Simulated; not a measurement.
# Li9Al4, PBE: a self-consistent calculation at fixed positions

Program: an electronic-structure code (development build), plane waves with its own PAW datasets. The cell is a slab in vacuum. It was generated, and needn't be a real material.

## Input

Lengths are in Å, energies in eV and positions fractional. Keys for the starting density, mixing and convergence are left out.

```yaml
crystal:
  lattice:
    - [4.372456, 0.0, 0.0]
    - [0.095905, -5.361958, 0.0]
    - [0.0, 0.0, 16.622859]
  atoms:
    - { symbol: Li, position: [0.315822, 0.201253, 0.472329] }
    - { symbol: Li, position: [0.773853, 0.542295, 0.443046] }
    - { symbol: Al, position: [0.864997, 0.242612, 0.013393] }
    - { symbol: Al, position: [0.846997, 0.079316, 0.36293] }
    - { symbol: Li, position: [0.781162, 0.717612, 0.087361] }
    - { symbol: Li, position: [0.860346, 0.562038, 0.29433] }
    - { symbol: Li, position: [0.332671, 0.841502, 0.247503] }
    - { symbol: Li, position: [0.338516, 0.380953, 0.139151] }
    - { symbol: Al, position: [0.403044, 0.347149, 0.31569] }
    - { symbol: Al, position: [0.422735, 0.988795, 0.06408] }
    - { symbol: Li, position: [0.415717, 0.847126, 0.398307] }
    - { symbol: Li, position: [0.875586, 0.96733, 0.526971] }
    - { symbol: Li, position: [0.837592, 0.180139, 0.192071] }
kpoints:
  mp_grid: { grid: [4, 4, 1], shift: [0.5, 0.0, 0.0] }
magnetization:
  spin_polarized: false
scf:
  occupations: { method: fermi_dirac }
  lower_state_search: "off"
hamiltonian:
  pseudopotentials: { kind: paw }
  xc: pbe
basis:
  ecutwfc: 420
```

## Result

- Free energy: -3989.0850 eV per cell, -306.8527 eV per atom (its zero depends on the PAW datasets)
- Energy extrapolated to zero smearing: -3988.9771 eV per cell
- Valence electrons: 39
- k-points at the start of the run: 8
- Spin: not polarised

Electrons near each atom are the smooth valence density's integral over a sphere (radii in Å: Li 1.40, Al 1.40). The spheres may overlap, only waves up to 11 Å⁻¹ are summed, and the values aren't ionic charges.

| Atom | Electrons |
|---|---|
| Li 1 | 2.66 |
| Li 2 | 2.62 |
| Al 3 | 1.80 |
| Al 4 | 2.05 |
| Li 5 | 2.76 |
| Li 6 | 2.87 |
| Li 7 | 2.60 |
| Li 8 | 2.69 |
| Al 9 | 2.05 |
| Al 10 | 1.99 |
| Li 11 | 2.88 |
| Li 12 | 2.46 |
| Li 13 | 2.65 |

Long-wave Fourier components of the smooth valence density, as its integral over the cell times exp(-iG·r), in electrons:

| h k l | d, Å | Re | Im |
|---|---|---|---|
| 0 0 1 | 16.623 | -3.69 | -21.2 |
| 0 0 2 | 8.311 | 3.71 | 1.06 |
| 0 0 3 | 5.541 | -1.49 | -5.81 |
| 0 1 0 | 5.362 | 2.40 | -1.75 |
| 0 1 1 | 5.103 | -1.71 | -0.19 |
| 0 1 -1 | 5.103 | -0.93 | -1.64 |
| 0 1 2 | 4.506 | 1.63 | -1.50 |
| 0 1 -2 | 4.506 | 4.14 | -0.05 |
| 1 0 0 | 4.372 | -1.10 | 3.26 |
| 1 0 1 | 4.228 | 0.69 | 1.74 |
| 1 0 -1 | 4.228 | -0.82 | -1.40 |
| 0 0 4 | 4.156 | 1.61 | -0.60 |
| 1 0 2 | 3.869 | 0.75 | 0.90 |
| 1 0 -2 | 3.869 | -0.18 | 2.88 |

This state isn't known to be the ground state.
